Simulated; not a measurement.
# TeK2Br6, a composed functional: a self-consistent calculation at fixed positions

Program: an electronic-structure code (development build), plane waves with its own PAW datasets. The cell is a known structure type with other elements put in, at an estimated volume. It was generated, and needn't be a real material.

## Input

Lengths are in Å, energies in eV and positions fractional. Keys for the starting density, mixing and convergence are left out.

```yaml
crystal:
  lattice:
    - [0.0, 7.44711, 0.0]
    - [7.44711, 0.0, 0.0]
    - [3.723555, 3.723555, -5.265948]
  atoms:
    - { symbol: Te, position: [0.0, 0.0, 0.0] }
    - { symbol: K, position: [0.25, 0.75, 0.5] }
    - { symbol: K, position: [0.75, 0.25, 0.5] }
    - { symbol: Br, position: [0.25, 0.25, 0.5] }
    - { symbol: Br, position: [0.75, 0.75, 0.5] }
    - { symbol: Br, position: [0.251, 0.251, 0.0] }
    - { symbol: Br, position: [0.251, 0.749, 0.0] }
    - { symbol: Br, position: [0.749, 0.749, 0.0] }
    - { symbol: Br, position: [0.749, 0.251, 0.0] }
kpoints:
  mp_grid: { grid: [2, 2, 2], shift: [0, 0, 0] }
magnetization:
  spin_polarized: false
scf:
  occupations: { method: fermi_dirac }
hamiltonian:
  pseudopotentials: { kind: paw }
  xc:
    exchange: pbe
    correlation: pbe
    exx: { coeff: 0.299, omega: 0.289 }
basis:
  ecutwfc: 420
```

## Result

The hybrid ran on the mesh above. Its free energy and density were then corrected to a 3×3×4 mesh, by adding the change that a PBE run showed between the two meshes.

- Free energy: -26784.1268 eV per cell, -2976.0141 eV per atom (its zero depends on the PAW datasets)
- Valence electrons: 76
- k-points at the start of the run: 4
- Spin: not polarised

Electrons near each atom are the smooth valence density's integral over a sphere (radii in Å: Te 1.40, K 1.40, Br 1.40). The spheres may overlap, only waves up to 11 Å⁻¹ are summed, and the values aren't ionic charges.

| Atom | Electrons |
|---|---|
| Te 1 | 13.90 |
| K 2 | 7.78 |
| K 3 | 7.78 |
| Br 4 | 6.10 |
| Br 5 | 6.10 |
| Br 6 | 6.10 |
| Br 7 | 6.10 |
| Br 8 | 6.10 |
| Br 9 | 6.10 |

Long-wave Fourier components of the smooth valence density, as its integral over the cell times exp(-iG·r), in electrons:

| h k l | d, Å | Re | Im |
|---|---|---|---|
| 0 1 0 | 6.081 | 13.3 | 0.00 |
| 0 1 1 | 6.081 | 13.3 | 0.00 |
| 1 0 0 | 6.081 | 13.3 | 0.00 |
| 1 0 1 | 6.081 | 13.3 | 0.00 |
| 0 0 1 | 5.266 | 9.29 | 0.00 |
| 1 1 1 | 5.266 | 9.29 | 0.00 |
| 1 -1 0 | 5.266 | 9.29 | 0.00 |
| 1 1 0 | 3.724 | 14.5 | 0.00 |
| 1 1 2 | 3.724 | 14.5 | 0.00 |
| 1 -1 1 | 3.724 | 14.5 | 0.00 |
| 1 -1 -1 | 3.724 | 14.5 | 0.00 |
| 0 2 1 | 3.724 | 14.5 | 0.00 |
| 2 0 1 | 3.724 | 14.5 | 0.00 |
| 0 1 2 | 3.175 | 9.56 | 0.00 |

This state isn't known to be the ground state.
